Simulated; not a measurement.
# Cu2P4Ho2, PBE: a self-consistent calculation at fixed positions

Program: an electronic-structure code (development build), plane waves with its own PAW datasets. The cell is strained, with displaced atoms. It was generated, and needn't be a real material.

## Input

Lengths are in Å, energies in eV and positions fractional. Keys for the starting density, mixing and convergence are left out.

```yaml
crystal:
  lattice:
    - [2.48447, 2.517879, -0.034971]
    - [2.551395, -2.5844, -0.05054]
    - [0.156411, -0.028306, -9.437663]
  atoms:
    - { symbol: Cu, position: [0.237527, 0.275028, 0.468958] }
    - { symbol: Cu, position: [0.772819, 0.683482, 0.470457] }
    - { symbol: P, position: [0.220149, 0.182134, 0.000383] }
    - { symbol: P, position: [0.770261, 0.791459, 0.987119] }
    - { symbol: Ho, position: [0.23378, 0.722144, 0.757747] }
    - { symbol: Ho, position: [0.78793, 0.242156, 0.251982] }
    - { symbol: P, position: [0.236015, 0.717502, 0.370934] }
    - { symbol: P, position: [0.711868, 0.226161, 0.646645] }
kpoints:
  mp_grid: { grid: [5, 5, 2], shift: [0.0, 0.0, 0.5] }
magnetization:
  spin_polarized: false
scf:
  occupations: { method: fermi_dirac }
  lower_state_search: "off"
hamiltonian:
  pseudopotentials: { kind: paw }
  xc: pbe
basis:
  ecutwfc: 420
```

## Result

- Free energy: -38909.0947 eV per cell, -4863.6368 eV per atom (its zero depends on the PAW datasets)
- Energy extrapolated to zero smearing: -38908.4776 eV per cell
- Valence electrons: 100
- k-points at the start of the run: 25
- Spin: not polarised

Electrons near each atom are the smooth valence density's integral over a sphere (radii in Å: Cu 1.40, P 1.39, Ho 1.40). The spheres may overlap, only waves up to 11 Å⁻¹ are summed, and the values aren't ionic charges.

| Atom | Electrons |
|---|---|
| Cu 1 | 19.89 |
| Cu 2 | 19.90 |
| P 3 | 4.75 |
| P 4 | 4.75 |
| Ho 5 | 19.21 |
| Ho 6 | 19.25 |
| P 7 | 6.75 |
| P 8 | 4.84 |

Long-wave Fourier components of the smooth valence density, as its integral over the cell times exp(-iG·r), in electrons:

| h k l | d, Å | Re | Im |
|---|---|---|---|
| 0 0 1 | 9.434 | -32.2 | -6.31 |
| 0 0 2 | 4.717 | 2.47 | 15.3 |
| 0 1 0 | 3.630 | -9.24 | -1.24 |
| 1 0 0 | 3.537 | 8.97 | -0.52 |
| 0 1 1 | 3.420 | -16.3 | 0.94 |
| 0 1 -1 | 3.357 | 36.0 | 2.90 |
| 1 0 1 | 3.333 | 22.4 | -3.75 |
| 1 0 -1 | 3.290 | -27.1 | 2.58 |
| 0 0 3 | 3.144 | -19.2 | -16.2 |
| 0 1 2 | 2.917 | -8.70 | -3.94 |
| 1 0 2 | 2.857 | 3.21 | 1.87 |
| 0 1 -2 | 2.839 | -1.24 | 3.47 |
| 1 0 -2 | 2.803 | -4.81 | -2.03 |
| 1 -1 0 | 2.550 | 0.87 | 0.18 |

This state isn't known to be the ground state.
